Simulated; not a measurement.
# Ba4Pb2C4, PBE: a self-consistent calculation at fixed positions

Program: an electronic-structure code (development build), plane waves with its own PAW datasets. The cell is a known structure type with other elements put in, at an estimated volume. It was generated, and needn't be a real material.

## Input

Lengths are in Å, energies in eV and positions fractional. Keys for the starting density, mixing and convergence are left out.

```yaml
crystal:
  lattice:
    - [3.732212, 0.0, 0.0]
    - [1.866106, -6.070402, 0.0]
    - [0.0, 0.0, -9.152681]
  atoms:
    - { symbol: Ba, position: [0.142, 0.716, 0.931] }
    - { symbol: Ba, position: [0.858, 0.284, 0.431] }
    - { symbol: Ba, position: [0.858, 0.284, 0.069] }
    - { symbol: Ba, position: [0.142, 0.716, 0.569] }
    - { symbol: Pb, position: [0.406, 0.188, 0.75] }
    - { symbol: Pb, position: [0.594, 0.812, 0.25] }
    - { symbol: C, position: [0.755, 0.49, 0.75] }
    - { symbol: C, position: [0.245, 0.51, 0.25] }
    - { symbol: C, position: [0.5, 0.0, 0.0] }
    - { symbol: C, position: [0.5, 0.0, 0.5] }
kpoints:
  mp_grid: { grid: [5, 3, 2], shift: [0.0, 0.0, 0.5] }
magnetization:
  spin_polarized: false
scf:
  occupations: { method: gaussian, width: 0.0287 }
  lower_state_search: "off"
hamiltonian:
  pseudopotentials: { kind: paw }
  xc: pbe
basis:
  ecutwfc: 420
```

## Result

- Free energy: -48603.8261 eV per cell, -4860.3826 eV per atom (its zero depends on the PAW datasets)
- Energy extrapolated to zero smearing: -48603.8235 eV per cell
- Valence electrons: 84
- k-points at the start of the run: 8
- Spin: not polarised

Electrons near each atom are the smooth valence density's integral over a sphere (radii in Å: Ba 1.40, Pb 1.40, C 1.06). The spheres may overlap, only waves up to 11 Å⁻¹ are summed, and the values aren't ionic charges.

| Atom | Electrons |
|---|---|
| Ba 1 | 7.57 |
| Ba 2 | 7.57 |
| Ba 3 | 7.57 |
| Ba 4 | 7.57 |
| Pb 5 | 12.07 |
| Pb 6 | 12.07 |
| C 7 | 3.40 |
| C 8 | 3.40 |
| C 9 | 3.54 |
| C 10 | 3.54 |

Long-wave Fourier components of the smooth valence density, as its integral over the cell times exp(-iG·r), in electrons:

| h k l | d, Å | Re | Im |
|---|---|---|---|
| 0 1 0 | 6.070 | 2.63 | 0.00 |
| 0 1 1 | 5.059 | 9.78 | 0.00 |
| 0 1 -1 | 5.059 | -9.78 | 0.00 |
| 0 0 2 | 4.576 | -4.96 | 0.00 |
| 0 1 2 | 3.654 | 2.44 | 0.00 |
| 0 1 -2 | 3.654 | 2.44 | 0.00 |
| 1 0 0 | 3.567 | -8.75 | 0.00 |
| 1 1 0 | 3.567 | -8.74 | 0.00 |
| 1 0 1 | 3.324 | 9.12 | 0.00 |
| 1 0 -1 | 3.324 | -9.12 | 0.00 |
| 1 1 1 | 3.324 | -9.13 | 0.00 |
| 1 1 -1 | 3.324 | 9.13 | 0.00 |
| 0 2 0 | 3.035 | -13.8 | 0.00 |
| 0 2 1 | 2.881 | 11.8 | 0.00 |

This state isn't known to be the ground state.
